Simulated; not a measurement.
# Ce4As4, PBE: a self-consistent calculation at fixed positions

Program: an electronic-structure code (development build), plane waves with its own PAW datasets. The cell is strained, with displaced atoms. It was generated, and needn't be a real material.

## Input

Lengths are in Å, energies in eV and positions fractional. Keys for the starting density, mixing and convergence are left out.

```yaml
crystal:
  lattice:
    - [-5.897854, 0.041787, -0.206806]
    - [0.206806, 0.11005, 5.84626]
    - [3.010543, 5.946055, 3.136583]
  atoms:
    - { symbol: Ce, position: [0.006835, 0.98255, 0.984171] }
    - { symbol: Ce, position: [0.499848, 0.525537, 0.976614] }
    - { symbol: Ce, position: [0.766726, 0.709397, 0.536341] }
    - { symbol: Ce, position: [0.250459, 0.21888, 0.517615] }
    - { symbol: As, position: [0.759871, 0.228036, 0.508338] }
    - { symbol: As, position: [0.257746, 0.738156, 0.522972] }
    - { symbol: As, position: [0.983401, 0.493211, 0.947087] }
    - { symbol: As, position: [0.485141, 0.01973, 0.994186] }
kpoints:
  mp_grid: { grid: [4, 4, 3], shift: [0.5, 0.5, 0.5] }
magnetization:
  spin_polarized: false
scf:
  occupations: { method: fermi_dirac }
  lower_state_search: "off"
hamiltonian:
  pseudopotentials: { kind: paw }
  xc: pbe
basis:
  ecutwfc: 420
```

## Result

- Free energy: -45736.6569 eV per cell, -5717.0821 eV per atom (its zero depends on the PAW datasets)
- Energy extrapolated to zero smearing: -45736.2886 eV per cell
- Valence electrons: 108
- k-points at the start of the run: 24
- Spin: not polarised

Electrons near each atom are the smooth valence density's integral over a sphere (radii in Å: Ce 1.40, As 1.40). The spheres may overlap, only waves up to 11 Å⁻¹ are summed, and the values aren't ionic charges.

| Atom | Electrons |
|---|---|
| Ce 1 | 9.37 |
| Ce 2 | 9.39 |
| Ce 3 | 9.50 |
| Ce 4 | 9.36 |
| As 5 | 14.27 |
| As 6 | 14.31 |
| As 7 | 14.44 |
| As 8 | 14.26 |

Long-wave Fourier components of the smooth valence density, as its integral over the cell times exp(-iG·r), in electrons:

| h k l | d, Å | Re | Im |
|---|---|---|---|
| 0 0 1 | 5.908 | -0.47 | 12.9 |
| 0 1 1 | 5.311 | -1.87 | -4.13 |
| 1 0 0 | 5.303 | 1.02 | -0.28 |
| 1 0 -1 | 5.235 | -1.58 | -3.76 |
| 0 1 0 | 5.152 | 0.32 | 0.09 |
| 1 -1 -1 | 4.298 | 0.36 | -0.57 |
| 1 1 0 | 4.004 | 0.19 | -3.14 |
| 1 -1 -2 | 3.503 | -19.7 | 1.89 |
| 1 -1 0 | 3.449 | -21.6 | -2.59 |
| 1 1 1 | 3.373 | -20.5 | -3.22 |
| 0 1 2 | 3.324 | 6.01 | -7.05 |
| 1 0 1 | 3.298 | -1.21 | 2.80 |
| 1 1 -1 | 3.259 | -22.3 | 1.27 |
| 1 0 -2 | 3.249 | -0.15 | -5.57 |

This state isn't known to be the ground state.
